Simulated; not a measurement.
# O8Fe4Cr2, r2SCAN: a self-consistent calculation at fixed positions

Program: an electronic-structure code (development build), plane waves with its own PAW datasets. The cell is a known structure type with other elements put in, at an estimated volume. It was generated, and needn't be a real material.

## Input

Lengths are in Å, energies in eV and positions fractional. Keys for the starting density, mixing and convergence are left out.

```yaml
crystal:
  lattice:
    - [0.0, 4.23183562, 4.23183562]
    - [4.23183562, 0.0, 4.23183562]
    - [4.23183562, 4.23183562, 0.0]
  atoms:
    - { symbol: O, position: [0.2639, 0.2639, 0.2639] }
    - { symbol: O, position: [0.2917, 0.7361, 0.7361] }
    - { symbol: O, position: [0.2639, 0.2639, 0.7083] }
    - { symbol: O, position: [0.7361, 0.2917, 0.7361] }
    - { symbol: O, position: [0.7083, 0.2639, 0.2639] }
    - { symbol: O, position: [0.7361, 0.7361, 0.7361] }
    - { symbol: O, position: [0.2639, 0.7083, 0.2639] }
    - { symbol: O, position: [0.7361, 0.7361, 0.2917] }
    - { symbol: Fe, position: [0.5, 0.5, 0.5] }
    - { symbol: Fe, position: [0.0, 0.5, 0.5] }
    - { symbol: Fe, position: [0.5, 0.5, 0.0] }
    - { symbol: Fe, position: [0.5, 0.0, 0.5] }
    - { symbol: Cr, position: [0.125, 0.125, 0.125] }
    - { symbol: Cr, position: [0.875, 0.875, 0.875] }
kpoints:
  mp_grid: { grid: [4, 4, 4], shift: [0.0, 0.0, 0.0] }
magnetization:
  spin_polarized: false
scf:
  occupations: { method: fermi_dirac }
  lower_state_search: "off"
hamiltonian:
  pseudopotentials: { kind: paw }
  xc: r2scan
basis:
  ecutwfc: 500
```

## Result

- Free energy: -29251.6638 eV per cell, -2089.4046 eV per atom (its zero depends on the PAW datasets)
- Energy extrapolated to zero smearing: -29251.3177 eV per cell
- Valence electrons: 140
- k-points at the start of the run: 8
- Spin: not polarised

Electrons near each atom are the smooth valence density's integral over a sphere (radii in Å: O 0.95, Fe 1.40, Cr 1.40). The spheres may overlap, only waves up to 11 Å⁻¹ are summed, and the values aren't ionic charges.

| Atom | Electrons |
|---|---|
| O 1 | 5.70 |
| O 2 | 5.70 |
| O 3 | 5.70 |
| O 4 | 5.70 |
| O 5 | 5.70 |
| O 6 | 5.70 |
| O 7 | 5.70 |
| O 8 | 5.70 |
| Fe 9 | 16.20 |
| Fe 10 | 16.20 |
| Fe 11 | 16.20 |
| Fe 12 | 16.20 |
| Cr 13 | 13.27 |
| Cr 14 | 13.27 |

Long-wave Fourier components of the smooth valence density, as its integral over the cell times exp(-iG·r), in electrons:

| h k l | d, Å | Re | Im |
|---|---|---|---|
| 0 0 1 | 4.886 | -16.8 | 0.00 |
| 0 1 0 | 4.886 | -16.8 | 0.00 |
| 1 0 0 | 4.886 | -16.8 | 0.00 |
| 1 1 1 | 4.886 | 16.8 | 0.00 |
| 0 1 -1 | 2.992 | 19.5 | 0.00 |
| 1 0 -1 | 2.992 | 19.5 | 0.00 |
| 1 1 2 | 2.992 | -19.5 | 0.00 |
| 1 2 1 | 2.992 | -19.5 | 0.00 |
| 1 -1 0 | 2.992 | 19.5 | 0.00 |
| 2 1 1 | 2.992 | -19.5 | 0.00 |
| 0 1 2 | 2.552 | -31.0 | 0.00 |
| 0 2 1 | 2.552 | -31.0 | 0.00 |
| 1 0 2 | 2.552 | -31.0 | 0.00 |
| 1 1 -1 | 2.552 | 31.0 | 0.00 |

This state isn't known to be the ground state.
